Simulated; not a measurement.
# Si4Fe2, r2SCAN: a self-consistent calculation at fixed positions

Program: an electronic-structure code (development build), plane waves with its own PAW datasets. The cell is a known structure type with other elements put in, at an estimated volume. It was generated, and needn't be a real material.

## Input

Lengths are in Å, energies in eV and positions fractional. Keys for the starting density, mixing and convergence are left out.

```yaml
crystal:
  lattice:
    - [3.62200732, 0.0, 0.0]
    - [1.81100366, -7.18559451, 0.0]
    - [0.0, 0.0, -3.57332456]
  atoms:
    - { symbol: Si, position: [0.75, 0.5, 0.75] }
    - { symbol: Si, position: [0.25, 0.5, 0.25] }
    - { symbol: Fe, position: [0.104, 0.792, 0.75] }
    - { symbol: Fe, position: [0.896, 0.208, 0.25] }
    - { symbol: Si, position: [0.439, 0.122, 0.75] }
    - { symbol: Si, position: [0.561, 0.878, 0.25] }
kpoints:
  mp_grid: { grid: [5, 3, 5], shift: [0.0, 0.0, 0.5] }
magnetization:
  spin_polarized: false
scf:
  occupations: { method: fermi_dirac, width: 0.0587 }
  lower_state_search: "off"
hamiltonian:
  pseudopotentials: { kind: paw }
  xc: r2scan
basis:
  ecutwfc: 500
```

## Result

- Free energy: -11523.5147 eV per cell, -1920.5858 eV per atom (its zero depends on the PAW datasets)
- Energy extrapolated to zero smearing: -11523.4799 eV per cell
- Valence electrons: 48
- k-points at the start of the run: 24
- Spin: not polarised

Electrons near each atom are the smooth valence density's integral over a sphere (radii in Å: Si 1.40, Fe 1.40). The spheres may overlap, only waves up to 11 Å⁻¹ are summed, and the values aren't ionic charges.

| Atom | Electrons |
|---|---|
| Si 1 | 3.31 |
| Si 2 | 3.31 |
| Fe 3 | 15.50 |
| Fe 4 | 15.50 |
| Si 5 | 3.26 |
| Si 6 | 3.26 |

Long-wave Fourier components of the smooth valence density, as the integral over the cell of the density times exp(-iG·r), in electrons:

| h k l | d, Å | Re | Im |
|---|---|---|---|
| 0 1 0 | 7.186 | 6.04 | 0.00 |
| 0 2 0 | 3.593 | -18.4 | 0.00 |
| 1 0 0 | 3.512 | 16.9 | 0.00 |
| 1 1 0 | 3.512 | 16.9 | 0.00 |
| 0 1 1 | 3.200 | -21.2 | 0.00 |
| 0 1 -1 | 3.200 | 21.2 | 0.00 |
| 1 2 0 | 2.889 | -9.33 | 0.00 |
| 1 -1 0 | 2.889 | -9.33 | 0.00 |
| 0 2 1 | 2.534 | -9.23 | 0.00 |
| 0 2 -1 | 2.534 | 9.23 | 0.00 |
| 1 0 1 | 2.505 | 11.7 | 0.00 |
| 1 0 -1 | 2.505 | -11.7 | 0.00 |
| 1 1 1 | 2.505 | -11.7 | 0.00 |
| 1 1 -1 | 2.505 | 11.7 | 0.00 |

This state isn't known to be the ground state. Spin polarisation was switched off, and a magnetic state may lie much lower.
